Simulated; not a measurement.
# Pr4Au2P4O2, PBE: a self-consistent calculation at fixed positions

Program: an electronic-structure code (development build), plane waves with its own PAW datasets. The cell is strained, with displaced atoms. It was generated, and needn't be a real material.

## Input

Lengths are in Å, energies in eV and positions fractional. Keys for the starting density, mixing and convergence are left out.

```yaml
crystal:
  lattice:
    - [-0.022972, 4.25074, 0.021493]
    - [7.624005, -2.166221, -0.068512]
    - [-0.98565, 2.092739, -7.638267]
  atoms:
    - { symbol: Pr, position: [0.141268, 0.95424, 0.677584] }
    - { symbol: Pr, position: [0.867202, 0.055347, 0.322529] }
    - { symbol: Pr, position: [0.208862, 0.621444, 0.26306] }
    - { symbol: Pr, position: [0.797967, 0.388518, 0.738472] }
    - { symbol: Au, position: [0.424131, 0.70367, 0.874982] }
    - { symbol: Au, position: [0.594939, 0.301789, 0.130112] }
    - { symbol: P, position: [0.137254, 0.261794, 0.967653] }
    - { symbol: P, position: [0.850145, 0.732345, 0.02476] }
    - { symbol: P, position: [0.532726, 0.64864, 0.548562] }
    - { symbol: P, position: [0.444511, 0.358162, 0.460515] }
    - { symbol: O, position: [0.295236, 0.930316, 0.349429] }
    - { symbol: O, position: [0.725222, 0.087228, 0.624321] }
kpoints:
  mp_grid: { grid: [5, 3, 3], shift: [0.0, 0.5, 0.5] }
magnetization:
  spin_polarized: false
scf:
  occupations: { method: fermi_dirac }
  lower_state_search: "off"
hamiltonian:
  pseudopotentials: { kind: paw }
  xc: pbe
basis:
  ecutwfc: 420
```

## Result

- Free energy: -58207.4374 eV per cell, -4850.6198 eV per atom (its zero depends on the PAW datasets)
- Energy extrapolated to zero smearing: -58206.5411 eV per cell
- Valence electrons: 122
- k-points at the start of the run: 23
- Spin: not polarised

Electrons near each atom are the smooth valence density's integral over a sphere (radii in Å: Pr 1.40, Au 1.40, P 1.39, O 0.95). The spheres may overlap, only waves up to 11 Å⁻¹ are summed, and the values aren't ionic charges.

| Atom | Electrons |
|---|---|
| Pr 1 | 10.39 |
| Pr 2 | 10.44 |
| Pr 3 | 10.42 |
| Pr 4 | 10.43 |
| Au 5 | 18.04 |
| Au 6 | 17.98 |
| P 7 | 4.60 |
| P 8 | 4.66 |
| P 9 | 4.64 |
| P 10 | 4.63 |
| O 11 | 5.65 |
| O 12 | 5.67 |

Long-wave Fourier components of the smooth valence density, as its integral over the cell times exp(-iG·r), in electrons:

| h k l | d, Å | Re | Im |
|---|---|---|---|
| 0 0 1 | 7.656 | 5.67 | -0.57 |
| 0 1 0 | 7.558 | -1.96 | -0.41 |
| 0 1 -1 | 5.730 | -5.54 | 1.88 |
| 0 1 1 | 5.085 | -26.9 | 0.66 |
| 1 -1 1 | 3.987 | -8.33 | 1.22 |
| 1 0 0 | 3.983 | -14.2 | 1.01 |
| 1 -1 0 | 3.942 | -11.7 | 0.74 |
| 1 0 1 | 3.901 | -12.6 | 1.11 |
| 0 0 2 | 3.828 | -16.5 | -0.10 |
| 0 2 0 | 3.779 | -10.3 | -0.78 |
| 0 1 -2 | 3.591 | 22.3 | -0.34 |
| 0 2 -1 | 3.561 | -24.2 | 1.36 |
| 0 1 2 | 3.262 | -24.8 | 0.47 |
| 1 0 -1 | 3.253 | -10.2 | 0.39 |

This state isn't known to be the ground state.
